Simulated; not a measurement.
# B3NaBa4N6, a composed functional: a self-consistent calculation at fixed positions

Program: an electronic-structure code (development build), plane waves with its own PAW datasets. The cell is strained, with displaced atoms. It was generated, and needn't be a real material.

## Input

Lengths are in Å, energies in eV and positions fractional. Keys for the starting density, mixing and convergence are left out.

```yaml
crystal:
  lattice:
    - [-3.975698, 3.938113, 3.97069]
    - [3.917402, -3.967465, 3.941746]
    - [3.989346, 3.981114, -4.000043]
  atoms:
    - { symbol: B, position: [0.003233, 0.490019, 0.495679] }
    - { symbol: B, position: [0.508534, 0.003179, 0.512537] }
    - { symbol: B, position: [0.495397, 0.489586, 0.983843] }
    - { symbol: Na, position: [0.000688, 0.00153, 0.003196] }
    - { symbol: Ba, position: [0.491672, 0.499259, 0.505123] }
    - { symbol: Ba, position: [0.501065, 0.999674, 0.98504] }
    - { symbol: Ba, position: [0.009415, 0.998625, 0.500862] }
    - { symbol: Ba, position: [0.990163, 0.49142, 0.99564] }
    - { symbol: "N", position: [0.002323, 0.331502, 0.320277] }
    - { symbol: "N", position: [0.330182, 0.013805, 0.3276] }
    - { symbol: "N", position: [0.991223, 0.663534, 0.662834] }
    - { symbol: "N", position: [0.674405, 0.003342, 0.671291] }
    - { symbol: "N", position: [0.315325, 0.337005, 0.996225] }
    - { symbol: "N", position: [0.661815, 0.666812, 0.996513] }
kpoints:
  mp_grid: { grid: [3, 3, 3], shift: [0.5, 0.5, 0.5] }
magnetization:
  spin_polarized: false
scf:
  occupations: { method: fermi_dirac, width: 0.0103 }
  lower_state_search: "off"
hamiltonian:
  pseudopotentials: { kind: paw }
  xc: { exchange: r2scan, correlation: pbe }
basis:
  ecutwfc: 500
```

## Result

- Free energy: -28139.1635 eV per cell, -2009.9403 eV per atom (its zero depends on the PAW datasets)
- Energy extrapolated to zero smearing: -28139.1635 eV per cell
- Valence electrons: 88
- k-points at the start of the run: 14
- Spin: not polarised

Electrons near each atom are the smooth valence density's integral over a sphere (radii in Å: B 1.15, Na 1.40, Ba 1.40, N 1.02). The spheres may overlap, only waves up to 11 Å⁻¹ are summed, and the values aren't ionic charges.

| Atom | Electrons |
|---|---|
| B 1 | 4.30 |
| B 2 | 4.19 |
| B 3 | 4.40 |
| Na 4 | 8.33 |
| Ba 5 | 7.40 |
| Ba 6 | 7.38 |
| Ba 7 | 7.38 |
| Ba 8 | 7.40 |
| N 9 | 5.14 |
| N 10 | 4.93 |
| N 11 | 5.02 |
| N 12 | 5.19 |
| N 13 | 5.06 |
| N 14 | 5.15 |

Long-wave Fourier components of the smooth valence density, as the integral over the cell of the density times exp(-iG·r), in electrons:

| h k l | d, Å | Re | Im |
|---|---|---|---|
| 1 0 -1 | 5.634 | 6.71 | 2.08 |
| 0 1 -1 | 5.618 | 6.19 | -0.47 |
| 0 0 1 | 5.604 | 6.26 | 1.24 |
| 1 -1 0 | 5.586 | 6.56 | 0.65 |
| 1 0 0 | 5.576 | 6.41 | -0.42 |
| 0 1 0 | 5.552 | 5.59 | -1.27 |
| 1 -1 1 | 3.959 | 4.04 | 0.59 |
| 1 1 -1 | 3.956 | 4.60 | -1.03 |
| 1 -1 -1 | 3.953 | 4.36 | 1.44 |
| 1 1 -2 | 3.256 | -5.12 | 1.19 |
| 1 0 -2 | 3.253 | -6.08 | 0.71 |
| 0 1 -2 | 3.251 | -6.42 | 0.50 |
| 2 -1 -1 | 3.237 | -5.57 | 0.19 |
| 2 0 -1 | 3.236 | -5.61 | -0.29 |

This state isn't known to be the ground state.
